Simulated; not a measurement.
# WCl2, r2SCAN: a self-consistent calculation at fixed positions

Program: an electronic-structure code (development build), plane waves with its own PAW datasets. The system is an isolated atom, molecule or cluster in a periodic box.

## Input

Lengths are in Å, energies in eV and positions fractional. Keys for the starting density, mixing and convergence are left out.

```yaml
crystal:
  lattice:
    - [11.85347, 0.0, 0.0]
    - [0.0, 8.500615, 0.0]
    - [0.0, 0.0, 11.326201]
  atoms:
    - { symbol: W, position: [0.499660968, 0.49975571, 0.50425377], spin: 1 }
    - { symbol: Cl, position: [0.654104237, 0.482325713, 0.361998258] }
    - { symbol: Cl, position: [0.345895763, 0.517674287, 0.638001742] }
kpoints:
  mp_grid: { grid: [1, 1, 1], shift: [0.0, 0.0, 0.0] }
magnetization:
  spin_polarized: true
scf:
  occupations: { method: gaussian, width: 0.1145 }
hamiltonian:
  pseudopotentials: { kind: paw }
  xc: r2scan
basis:
  ecutwfc: 500
```

## Result

- Free energy: -12562.1735 eV per cell, -4187.3912 eV per atom (its zero depends on the PAW datasets)
- Energy extrapolated to zero smearing: -12562.1733 eV per cell
- Valence electrons: 28
- k-points at the start of the run: 1
- Spin: collinear
- Total spin moment of the cell: about 4.0 μB

Electrons near each atom are the smooth valence density's integral over a sphere (radii in Å: W 1.40, Cl 1.28). The spheres may overlap, only waves up to 11 Å⁻¹ are summed, and the values aren't ionic charges. The spin moments are the program's own, from other spheres that don't overlap.

| Atom | Electrons | Spin moment, μB |
|---|---|---|
| W 1 | 11.95 | 2.17 |
| Cl 2 | 6.18 | -0.02 |
| Cl 3 | 6.20 | -0.02 |

Long-wave Fourier components of the smooth valence density, as its integral over the cell times exp(-iG·r), in electrons:

| h k l | d, Å | Re | Im |
|---|---|---|---|
| 1 0 0 | 11.854 | -20.8 | -0.01 |
| 0 0 1 | 11.326 | -21.8 | 0.32 |
| 0 1 0 | 8.501 | -25.4 | -0.02 |
| 1 0 1 | 8.189 | 25.3 | -0.30 |
| 1 0 -1 | 8.189 | 8.88 | 0.33 |
| 1 1 0 | 6.908 | 20.1 | 0.03 |
| 1 -1 0 | 6.908 | 17.8 | -0.01 |
| 0 1 1 | 6.799 | 18.8 | -0.28 |
| 0 1 -1 | 6.799 | 20.9 | 0.32 |
| 2 0 0 | 5.927 | 7.10 | 0.04 |
| 1 1 1 | 5.897 | -23.2 | 0.26 |
| 1 1 -1 | 5.897 | -9.51 | -0.33 |
| 1 -1 1 | 5.897 | -23.0 | 0.30 |
| 1 -1 -1 | 5.897 | -6.95 | -0.29 |

This state isn't known to be the ground state.
